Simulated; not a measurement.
# Se4InSb, r2SCAN: a self-consistent calculation at fixed positions

Program: an electronic-structure code (development build), plane waves with its own PAW datasets. The cell is a known structure type with other elements put in, at an estimated volume. It was generated, and needn't be a real material.

## Input

Lengths are in Å, energies in eV and positions fractional. Keys for the starting density, mixing and convergence are left out.

```yaml
crystal:
  lattice:
    - [0.0, 6.086807, 0.0]
    - [6.086807, 0.0, 0.0]
    - [3.043404, 3.043404, -4.90257]
  atoms:
    - { symbol: Se, position: [0.3691, 0.4359, 0.7396] }
    - { symbol: Se, position: [0.5641, 0.1087, 0.2604] }
    - { symbol: Se, position: [0.8913, 0.8245, 0.7396] }
    - { symbol: Se, position: [0.1755, 0.6309, 0.2604] }
    - { symbol: In, position: [0.0, 0.0, 0.0] }
    - { symbol: Sb, position: [0.25, 0.75, 0.5] }
kpoints:
  mp_grid: { grid: [4, 4, 4], shift: [0.0, 0.0, 0.5] }
magnetization:
  spin_polarized: false
scf:
  occupations: { method: fermi_dirac }
  lower_state_search: "off"
hamiltonian:
  pseudopotentials: { kind: paw }
  xc: r2scan
total_charge: -1
basis:
  ecutwfc: 500
```

## Result

- Free energy: -34014.5126 eV per cell, -5669.0854 eV per atom (its zero depends on the PAW datasets)
- Energy extrapolated to zero smearing: -34014.4533 eV per cell
- Valence electrons: 93
- k-points at the start of the run: 12
- Spin: not polarised

Electrons near each atom are the smooth valence density's integral over a sphere (radii in Å: Se 1.40, In 1.40, Sb 1.40). The spheres may overlap, only waves up to 11 Å⁻¹ are summed, and the values aren't ionic charges.

| Atom | Electrons |
|---|---|
| Se 1 | 15.38 |
| Se 2 | 15.38 |
| Se 3 | 15.38 |
| Se 4 | 15.38 |
| In 5 | 11.53 |
| Sb 6 | 14.11 |

Long-wave Fourier components of the smooth valence density, as its integral over the cell times exp(-iG·r), in electrons:

| h k l | d, Å | Re | Im |
|---|---|---|---|
| 0 1 0 | 5.171 | 5.21 | 20.4 |
| 1 0 0 | 5.171 | 5.21 | -20.4 |
| 0 1 1 | 5.171 | 5.21 | -20.4 |
| 1 0 1 | 5.171 | 5.21 | 20.4 |
| 0 0 1 | 4.903 | -5.21 | 0.00 |
| 1 -1 0 | 4.304 | -2.65 | 0.00 |
| 1 1 1 | 4.304 | -2.65 | 0.00 |
| 1 1 0 | 3.234 | 17.4 | 42.9 |
| 1 1 2 | 3.234 | 17.4 | -42.9 |
| 1 -1 1 | 3.234 | 17.4 | 42.9 |
| 1 -1 -1 | 3.234 | 17.4 | -42.9 |
| 0 2 1 | 3.043 | -22.1 | 0.00 |
| 2 0 1 | 3.043 | -22.1 | 0.00 |
| 0 1 -1 | 2.880 | 11.7 | -2.79 |

This state isn't known to be the ground state.
